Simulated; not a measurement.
# O5FSr2CuTe, r2SCAN: a self-consistent calculation at fixed positions

Program: an electronic-structure code (development build), plane waves with its own PAW datasets. The cell is a crystal's, with a point defect. It was generated, and needn't be a real material.

## Input

Lengths are in Å, energies in eV and positions fractional. Keys for the starting density, mixing and convergence are left out.

```yaml
crystal:
  lattice:
    - [-0.049684, 5.315224, -0.050476]
    - [5.294402, -0.049684, 0.020221]
    - [2.606597, 2.672115, -4.173251]
  atoms:
    - { symbol: O, position: [0.189852, 0.325095, 0.01441] }
    - { symbol: O, position: [0.285825, 0.800095, 0.028727] }
    - { symbol: O, position: [0.820605, 0.695832, 0.982774] }
    - { symbol: O, position: [0.73936, 0.249279, 0.943022] }
    - { symbol: O, position: [0.292947, 0.292035, 0.406049] }
    - { symbol: F, position: [0.684045, 0.755942, 0.549796] }
    - { symbol: Sr, position: [0.716839, 0.280708, 0.516576] }
    - { symbol: Sr, position: [0.207324, 0.754788, 0.540793] }
    - { symbol: Cu, position: [0.989721, 0.983027, 0.00816] }
    - { symbol: Te, position: [0.506549, 0.491935, 0.01137] }
kpoints:
  mp_grid: { grid: [4, 4, 4], shift: [0.0, 0.5, 0.5] }
magnetization:
  spin_polarized: false
scf:
  occupations: { method: cold, width: 0.0367 }
  lower_state_search: "off"
hamiltonian:
  pseudopotentials: { kind: paw }
  xc: r2scan
basis:
  ecutwfc: 500
```

## Result

- Free energy: -24390.5207 eV per cell, -2439.0521 eV per atom (its zero depends on the PAW datasets)
- Energy extrapolated to zero smearing: -24390.5209 eV per cell
- Valence electrons: 92
- k-points at the start of the run: 32
- Spin: not polarised

Electrons near each atom are the smooth valence density's integral over a sphere (radii in Å: O 0.95, F 0.96, Sr 1.40, Cu 1.40, Te 1.40). The spheres may overlap, only waves up to 11 Å⁻¹ are summed, and the values aren't ionic charges.

| Atom | Electrons |
|---|---|
| O 1 | 5.84 |
| O 2 | 5.78 |
| O 3 | 5.93 |
| O 4 | 5.88 |
| O 5 | 6.06 |
| F 6 | 6.84 |
| Sr 7 | 8.13 |
| Sr 8 | 8.20 |
| Cu 9 | 19.30 |
| Te 10 | 16.40 |

Long-wave Fourier components of the smooth valence density, as its integral over the cell times exp(-iG·r), in electrons:

| h k l | d, Å | Re | Im |
|---|---|---|---|
| 1 0 1 | 4.516 | 3.31 | 0.35 |
| 0 1 0 | 4.480 | -0.14 | 2.35 |
| 0 1 1 | 4.451 | 0.25 | 0.42 |
| 1 0 0 | 4.440 | 3.94 | 2.02 |
| 0 0 1 | 4.157 | 25.8 | 0.57 |
| 1 -1 0 | 3.786 | 22.8 | -3.68 |
| 1 1 1 | 3.716 | 24.1 | 2.18 |
| 1 -1 1 | 2.825 | 20.5 | -5.58 |
| 1 1 2 | 2.782 | 19.5 | -3.11 |
| 1 -1 -1 | 2.773 | 19.4 | 3.29 |
| 1 1 0 | 2.760 | 21.4 | 2.74 |
| 2 0 1 | 2.657 | 24.9 | 5.71 |
| 0 2 1 | 2.647 | 26.2 | -0.13 |
| 1 0 2 | 2.477 | 5.61 | 2.79 |

This state isn't known to be the ground state.
